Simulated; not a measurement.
# Pb2Ni2RuS2, PBE: a self-consistent calculation at fixed positions

Program: an electronic-structure code (development build), plane waves with its own PAW datasets. The cell is a crystal's, with a point defect. It was generated, and needn't be a real material.

## Input

Lengths are in Å, energies in eV and positions fractional. Keys for the starting density, mixing and convergence are left out.

```yaml
crystal:
  lattice:
    - [2.819463, -1.639606, -4.587131]
    - [-0.012263, 3.243313, -4.581945]
    - [2.802454, 1.615626, 4.585194]
  atoms:
    - { symbol: Pb, position: [0.990384, 0.008656, 0.989221] }
    - { symbol: Pb, position: [0.504875, 0.482567, 0.494077] }
    - { symbol: Ni, position: [0.519691, 0.996136, 0.50378] }
    - { symbol: Ru, position: [0.999448, 0.475349, 0.478558] }
    - { symbol: Ni, position: [0.99248, 0.011123, 0.508118] }
    - { symbol: S, position: [0.293688, 0.273722, 0.85691] }
    - { symbol: S, position: [0.700615, 0.732158, 0.153897] }
kpoints:
  mp_grid: { grid: [4, 4, 4], shift: [0.5, 0.5, 0.0] }
magnetization:
  spin_polarized: false
scf:
  occupations: { method: methfessel_paxton, width: 0.0833 }
  lower_state_search: "off"
hamiltonian:
  pseudopotentials: { kind: paw }
  xc: pbe
basis:
  ecutwfc: 420
```

## Result

- Free energy: -43176.4047 eV per cell, -6168.0578 eV per atom (its zero depends on the PAW datasets)
- Energy extrapolated to zero smearing: -43176.4051 eV per cell
- Valence electrons: 92
- k-points at the start of the run: 32
- Spin: not polarised

Electrons near each atom are the smooth valence density's integral over a sphere (radii in Å: Pb 1.40, Ni 1.38, Ru 1.40, S 1.32). The spheres may overlap, only waves up to 11 Å⁻¹ are summed, and the values aren't ionic charges.

| Atom | Electrons |
|---|---|
| Pb 1 | 12.07 |
| Pb 2 | 12.06 |
| Ni 3 | 17.83 |
| Ru 4 | 15.28 |
| Ni 5 | 17.76 |
| S 6 | 5.42 |
| S 7 | 5.50 |

Long-wave Fourier components of the smooth valence density, as its integral over the cell times exp(-iG·r), in electrons:

| h k l | d, Å | Re | Im |
|---|---|---|---|
| 1 0 0 | 4.607 | 10.4 | 3.66 |
| 0 1 0 | 4.589 | 17.9 | -4.38 |
| 1 1 -1 | 4.585 | 10.9 | -2.47 |
| 0 0 1 | 4.575 | -39.2 | -0.39 |
| 0 1 -1 | 3.981 | -6.11 | -0.78 |
| 1 0 -1 | 3.978 | 0.14 | -2.53 |
| 1 1 0 | 3.964 | 0.48 | 0.10 |
| 1 -1 0 | 2.822 | 9.39 | 4.92 |
| 2 1 -1 | 2.814 | 1.42 | 2.18 |
| 1 0 1 | 2.811 | 7.45 | -2.29 |
| 1 2 -1 | 2.807 | 9.33 | -1.47 |
| 1 1 -2 | 2.806 | 7.78 | 2.13 |
| 0 1 1 | 2.801 | -0.58 | 5.14 |
| 2 0 -1 | 2.405 | -31.2 | 2.74 |

This state isn't known to be the ground state.
